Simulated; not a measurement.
# YbB2Tb3, r2SCAN: a self-consistent calculation at fixed positions

Program: an electronic-structure code (development build), plane waves with its own PAW datasets. The cell is a known structure type with other elements put in, at an estimated volume. It was generated, and needn't be a real material.

## Input

Lengths are in Å, energies in eV and positions fractional. Keys for the starting density, mixing and convergence are left out.

```yaml
crystal:
  lattice:
    - [3.144928, 5.447172, 0.0]
    - [-3.144928, 5.447172, 0.0]
    - [0.0, 0.0, 3.463226]
  atoms:
    - { symbol: Yb, position: [0.0, 0.0, 0.0] }
    - { symbol: B, position: [0.3333, 0.3334, 0.0] }
    - { symbol: B, position: [0.6666, 0.6667, 0.0] }
    - { symbol: Tb, position: [0.5, 0.5, 0.5] }
    - { symbol: Tb, position: [0.5, 0.0, 0.5] }
    - { symbol: Tb, position: [0.0, 0.5, 0.5] }
kpoints:
  mp_grid: { grid: [4, 4, 5], shift: [0.0, 0.0, 0.0] }
magnetization:
  spin_polarized: false
scf:
  occupations: { method: fermi_dirac }
  lower_state_search: standard
hamiltonian:
  pseudopotentials: { kind: paw }
  xc: r2scan
basis:
  ecutwfc: 500
```

## Result

- Free energy: -43971.7350 eV per cell, -7328.6225 eV per atom (its zero depends on the PAW datasets)
- Energy extrapolated to zero smearing: -43971.5898 eV per cell
- Valence electrons: 87
- k-points at the start of the run: 42 (the crystal's symmetry wasn't imposed)
- Spin: not polarised

Electrons near each atom are the smooth valence density's integral over a sphere (radii in Å: Yb 1.40, B 1.15, Tb 1.40). The spheres may overlap, only waves up to 11 Å⁻¹ are summed, and the values aren't ionic charges.

| Atom | Electrons |
|---|---|
| Yb 1 | 22.01 |
| B 2 | 2.78 |
| B 3 | 2.78 |
| Tb 4 | 17.09 |
| Tb 5 | 17.09 |
| Tb 6 | 17.10 |

Long-wave Fourier components of the smooth valence density, as its integral over the cell times exp(-iG·r), in electrons:

| h k l | d, Å | Re | Im |
|---|---|---|---|
| 0 1 0 | 5.447 | 2.44 | 0.00 |
| 1 0 0 | 5.447 | 2.44 | 0.00 |
| 1 1 0 | 5.447 | 2.45 | 0.00 |
| 0 0 1 | 3.463 | -17.1 | 0.00 |
| 1 -1 0 | 3.145 | 8.15 | 0.00 |
| 1 2 0 | 3.145 | 8.16 | 0.00 |
| 2 1 0 | 3.145 | 8.15 | 0.00 |
| 0 1 1 | 2.923 | 26.2 | 0.00 |
| 0 1 -1 | 2.923 | 26.2 | 0.00 |
| 1 0 1 | 2.923 | 26.1 | 0.00 |
| 1 0 -1 | 2.923 | 26.1 | 0.00 |
| 1 1 1 | 2.923 | 26.2 | 0.00 |
| 1 1 -1 | 2.923 | 26.2 | 0.00 |
| 0 2 0 | 2.724 | 46.3 | 0.00 |

This state isn't known to be the ground state.
